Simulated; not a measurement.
# Pb4Si4, HSE06: a self-consistent calculation at fixed positions

Program: an electronic-structure code (development build), plane waves with its own PAW datasets. The cell is a known structure type with other elements put in, at an estimated volume. It was generated, and needn't be a real material.

## Input

Lengths are in Å, energies in eV and positions fractional. Keys for the starting density, mixing and convergence are left out.

```yaml
crystal:
  lattice:
    - [5.555301, 0.0, 0.0]
    - [0.0, 5.555301, 0.0]
    - [0.0, 0.0, 5.555301]
  atoms:
    - { symbol: Pb, position: [0.14, 0.14, 0.14] }
    - { symbol: Pb, position: [0.36, 0.86, 0.64] }
    - { symbol: Pb, position: [0.64, 0.36, 0.86] }
    - { symbol: Pb, position: [0.86, 0.64, 0.36] }
    - { symbol: Si, position: [0.84, 0.84, 0.84] }
    - { symbol: Si, position: [0.66, 0.16, 0.34] }
    - { symbol: Si, position: [0.34, 0.66, 0.16] }
    - { symbol: Si, position: [0.16, 0.34, 0.66] }
kpoints:
  mp_grid: { grid: [2, 2, 2], shift: [0, 0, 0] }
magnetization:
  spin_polarized: false
scf:
  occupations: { method: fermi_dirac, width: 0.1196 }
hamiltonian:
  pseudopotentials: { kind: paw }
  xc: hse06
basis:
  ecutwfc: 420
```

## Result

The hybrid ran on the mesh above. Its free energy and density were then corrected to a 3×3×3 mesh, by adding the change that a PBE run showed between the two meshes.

- Free energy: -50179.3629 eV per cell, -6272.4204 eV per atom (its zero depends on the PAW datasets)
- Valence electrons: 72
- k-points at the start of the run: 4
- Spin: not polarised

Electrons near each atom are the smooth valence density's integral over a sphere (radii in Å: Pb 1.40, Si 1.40). The spheres may overlap, only waves up to 11 Å⁻¹ are summed, and the values aren't ionic charges.

| Atom | Electrons |
|---|---|
| Pb 1 | 12.11 |
| Pb 2 | 12.11 |
| Pb 3 | 12.11 |
| Pb 4 | 12.11 |
| Si 5 | 3.03 |
| Si 6 | 3.03 |
| Si 7 | 3.03 |
| Si 8 | 3.03 |

Long-wave Fourier components of the smooth valence density, as its integral over the cell times exp(-iG·r), in electrons:

| h k l | d, Å | Re | Im |
|---|---|---|---|
| 0 1 1 | 3.928 | 0.00 | -15.1 |
| 0 1 -1 | 3.928 | 0.00 | -15.1 |
| 1 0 1 | 3.928 | 0.00 | -15.1 |
| 1 0 -1 | 3.928 | 0.00 | 15.1 |
| 1 1 0 | 3.928 | 0.00 | -15.1 |
| 1 -1 0 | 3.928 | 0.00 | -15.1 |
| 1 1 1 | 3.207 | 8.99 | 11.7 |
| 1 1 -1 | 3.207 | 8.99 | -11.7 |
| 1 -1 1 | 3.207 | 8.99 | -11.7 |
| 1 -1 -1 | 3.207 | 8.99 | 11.7 |
| 0 0 2 | 2.778 | -6.45 | 0.00 |
| 0 2 0 | 2.778 | -6.45 | 0.00 |
| 2 0 0 | 2.778 | -6.45 | 0.00 |
| 0 1 2 | 2.484 | 0.00 | -14.1 |

This state isn't known to be the ground state.
